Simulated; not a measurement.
# F6O4V2Rb2, r2SCAN: a self-consistent calculation at fixed positions

Program: an electronic-structure code (development build), plane waves with its own PAW datasets. The cell is a known structure type with other elements put in, at an estimated volume. It was generated, and needn't be a real material.

## Input

Lengths are in Å, energies in eV and positions fractional. Keys for the starting density, mixing and convergence are left out.

```yaml
crystal:
  lattice:
    - [0.0, 6.26362965, 0.0]
    - [5.3275287, 0.0, 0.0]
    - [2.66376435, 3.13181483, -6.85051174]
  atoms:
    - { symbol: F, position: [0.5, 0.5, 0.5] }
    - { symbol: F, position: [0.5, 0.0, 0.5] }
    - { symbol: O, position: [0.313, 0.304, 0.874] }
    - { symbol: O, position: [0.313, 0.822, 0.874] }
    - { symbol: O, position: [0.687, 0.178, 0.126] }
    - { symbol: O, position: [0.687, 0.696, 0.126] }
    - { symbol: V, position: [0.3864, 0.1364, 0.7272] }
    - { symbol: V, position: [0.6136, 0.8636, 0.2728] }
    - { symbol: F, position: [0.698, 0.161, 0.678] }
    - { symbol: F, position: [0.124, 0.161, 0.678] }
    - { symbol: F, position: [0.302, 0.839, 0.322] }
    - { symbol: F, position: [0.876, 0.839, 0.322] }
    - { symbol: Rb, position: [0.8808, 0.6308, 0.7384] }
    - { symbol: Rb, position: [0.1192, 0.3692, 0.2616] }
kpoints:
  mp_grid: { grid: [3, 4, 3], shift: [0.0, 0.5, 0.5] }
magnetization:
  spin_polarized: false
scf:
  occupations: { method: fermi_dirac }
  lower_state_search: "off"
hamiltonian:
  pseudopotentials: { kind: paw }
  xc: r2scan
basis:
  ecutwfc: 500
```

## Result

- Free energy: -19529.7122 eV per cell, -1394.9794 eV per atom (its zero depends on the PAW datasets)
- Energy extrapolated to zero smearing: -19529.5814 eV per cell
- Valence electrons: 110
- k-points at the start of the run: 12
- Spin: not polarised

Electrons near each atom are the smooth valence density's integral over a sphere (radii in Å: F 0.96, O 0.95, V 1.40, Rb 1.40). The spheres may overlap, only waves up to 11 Å⁻¹ are summed, and the values aren't ionic charges.

| Atom | Electrons |
|---|---|
| F 1 | 6.72 |
| F 2 | 6.72 |
| O 3 | 5.61 |
| O 4 | 5.61 |
| O 5 | 5.61 |
| O 6 | 5.61 |
| V 7 | 14.84 |
| V 8 | 14.84 |
| F 9 | 6.74 |
| F 10 | 6.74 |
| F 11 | 6.74 |
| F 12 | 6.74 |
| Rb 13 | 7.44 |
| Rb 14 | 7.44 |

Long-wave Fourier components of the smooth valence density, as its integral over the cell times exp(-iG·r), in electrons:

| h k l | d, Å | Re | Im |
|---|---|---|---|
| 0 0 1 | 6.851 | -13.6 | 0.00 |
| 1 0 0 | 5.697 | -22.9 | 0.00 |
| 1 0 1 | 5.697 | 22.9 | 0.00 |
| 0 1 0 | 4.965 | 19.8 | 0.00 |
| 0 1 1 | 4.965 | 19.8 | 0.00 |
| 1 0 2 | 3.690 | 9.09 | 0.00 |
| 1 0 -1 | 3.690 | -9.09 | 0.00 |
| 1 1 0 | 3.491 | -23.3 | 0.00 |
| 1 1 2 | 3.491 | 23.3 | 0.00 |
| 1 -1 -1 | 3.491 | -23.3 | 0.00 |
| 1 -1 1 | 3.491 | 23.3 | 0.00 |
| 0 1 2 | 3.467 | -30.2 | 0.00 |
| 0 1 -1 | 3.467 | -30.2 | 0.00 |
| 0 0 2 | 3.425 | -29.5 | 0.00 |

This state isn't known to be the ground state.
